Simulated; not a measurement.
# Cu2Si2Sr, a composed functional: a self-consistent calculation at fixed positions

Program: an electronic-structure code (development build), plane waves with its own PAW datasets. The cell is strained, with displaced atoms. It was generated, and needn't be a real material.

## Input

Lengths are in Å, energies in eV and positions fractional. Keys for the starting density, mixing and convergence are left out.

```yaml
crystal:
  lattice:
    - [-0.09243, 4.061741, -0.08691]
    - [4.167131, -0.09243, 0.046335]
    - [1.982189, 2.08812, -5.125881]
  atoms:
    - { symbol: Cu, position: [0.74404, 0.243532, 0.507732] }
    - { symbol: Cu, position: [0.238703, 0.735317, 0.503638] }
    - { symbol: Si, position: [0.367629, 0.379202, 0.23972] }
    - { symbol: Si, position: [0.609318, 0.618571, 0.758539] }
    - { symbol: Sr, position: [0.009325, 0.005412, 0.997988] }
kpoints:
  mp_grid: { grid: [5, 5, 4], shift: [0.0, 0.0, 0.5] }
magnetization:
  spin_polarized: false
scf:
  occupations: { method: fermi_dirac }
  lower_state_search: "off"
hamiltonian:
  pseudopotentials: { kind: paw }
  xc: { exchange: rpbe, correlation: lda }
basis:
  ecutwfc: 420
```

## Result

- Free energy: -18225.7236 eV per cell, -3645.1447 eV per atom (its zero depends on the PAW datasets)
- Energy extrapolated to zero smearing: -18225.6945 eV per cell
- Valence electrons: 56
- k-points at the start of the run: 50
- Spin: not polarised

Electrons near each atom are the smooth valence density's integral over a sphere (radii in Å: Cu 1.40, Si 1.40, Sr 1.40). The spheres may overlap, only waves up to 11 Å⁻¹ are summed, and the values aren't ionic charges.

| Atom | Electrons |
|---|---|
| Cu 1 | 18.71 |
| Cu 2 | 18.71 |
| Si 3 | 3.53 |
| Si 4 | 3.57 |
| Sr 5 | 8.19 |

Long-wave Fourier components of the smooth valence density, as its integral over the cell times exp(-iG·r), in electrons:

| h k l | d, Å | Re | Im |
|---|---|---|---|
| 0 0 1 | 5.101 | -26.7 | 1.32 |
| 0 1 0 | 3.883 | 2.37 | -0.28 |
| 0 1 1 | 3.827 | 4.45 | -0.13 |
| 1 0 1 | 3.823 | 2.25 | -0.52 |
| 1 0 0 | 3.717 | 3.73 | -0.51 |
| 1 -1 0 | 2.972 | -22.3 | 0.40 |
| 1 1 1 | 2.843 | -22.1 | -2.59 |
| 0 1 -1 | 2.661 | 5.28 | -0.14 |
| 1 0 2 | 2.660 | 6.10 | -0.07 |
| 1 -1 1 | 2.619 | 31.2 | -1.35 |
| 0 1 2 | 2.608 | 3.33 | -0.02 |
| 1 0 -1 | 2.555 | 4.39 | -0.22 |
| 0 0 2 | 2.551 | 29.2 | -1.84 |
| 1 -1 -1 | 2.519 | 30.4 | 0.49 |

This state isn't known to be the ground state.
